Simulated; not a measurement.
# H2Y2C, r2SCAN: a self-consistent calculation at fixed positions

Program: an electronic-structure code (development build), plane waves with its own PAW datasets. The cell matches entry 1531885 of the Crystallography Open Database, at 1.018 times its volume per atom.

## Input

Lengths are in Å, energies in eV and positions fractional. Keys for the starting density, mixing and convergence are left out.

```yaml
crystal:
  lattice:
    - [1.83901, 3.185257, 0.0]
    - [-1.83901, 3.185257, 0.0]
    - [0.0, 0.0, 6.034082]
  atoms:
    - { symbol: H, position: [0.3333, 0.3334, 0.607] }
    - { symbol: H, position: [0.6667, 0.6666, 0.393] }
    - { symbol: "Y", position: [0.3333, 0.3334, 0.2265] }
    - { symbol: "Y", position: [0.6667, 0.6666, 0.7735] }
    - { symbol: C, position: [0.0, 0.0, 0.0] }
kpoints:
  mp_grid: { grid: [6, 6, 3], shift: [0.0, 0.0, 0.5] }
magnetization:
  spin_polarized: false
scf:
  occupations: { method: cold, width: 0.0196 }
  lower_state_search: "off"
hamiltonian:
  pseudopotentials: { kind: paw }
  xc: r2scan
basis:
  ecutwfc: 500
```

## Result

- Free energy: -8006.4301 eV per cell, -1601.2860 eV per atom (its zero depends on the PAW datasets)
- Energy extrapolated to zero smearing: -8006.4301 eV per cell
- Valence electrons: 28
- k-points at the start of the run: 34
- Spin: not polarised

Electrons near each atom are the smooth valence density's integral over a sphere (radii in Å: H 0.66, Y 1.40, C 1.06). The spheres may overlap, only waves up to 11 Å⁻¹ are summed, and the values aren't ionic charges.

| Atom | Electrons |
|---|---|
| H 1 | 0.69 |
| H 2 | 0.69 |
| Y 3 | 8.90 |
| Y 4 | 8.90 |
| C 5 | 3.69 |

Long-wave Fourier components of the smooth valence density, as its integral over the cell times exp(-iG·r), in electrons:

| h k l | d, Å | Re | Im |
|---|---|---|---|
| 0 0 1 | 6.034 | 4.91 | 0.00 |
| 0 1 0 | 3.185 | -3.79 | 0.00 |
| 1 1 0 | 3.185 | -3.78 | 0.00 |
| 1 0 0 | 3.185 | -3.78 | 0.00 |
| 0 0 2 | 3.017 | -7.26 | 0.00 |
| 0 1 1 | 2.817 | -5.33 | 0.00 |
| 0 1 -1 | 2.817 | 9.80 | 0.00 |
| 1 1 1 | 2.817 | 9.81 | 0.00 |
| 1 1 -1 | 2.817 | -5.33 | 0.00 |
| 1 0 1 | 2.817 | -5.33 | 0.00 |
| 1 0 -1 | 2.817 | 9.81 | 0.00 |
| 0 1 2 | 2.190 | 1.88 | 0.00 |
| 0 1 -2 | 2.190 | 7.18 | 0.00 |
| 1 1 2 | 2.190 | 7.18 | 0.00 |

This state isn't known to be the ground state.
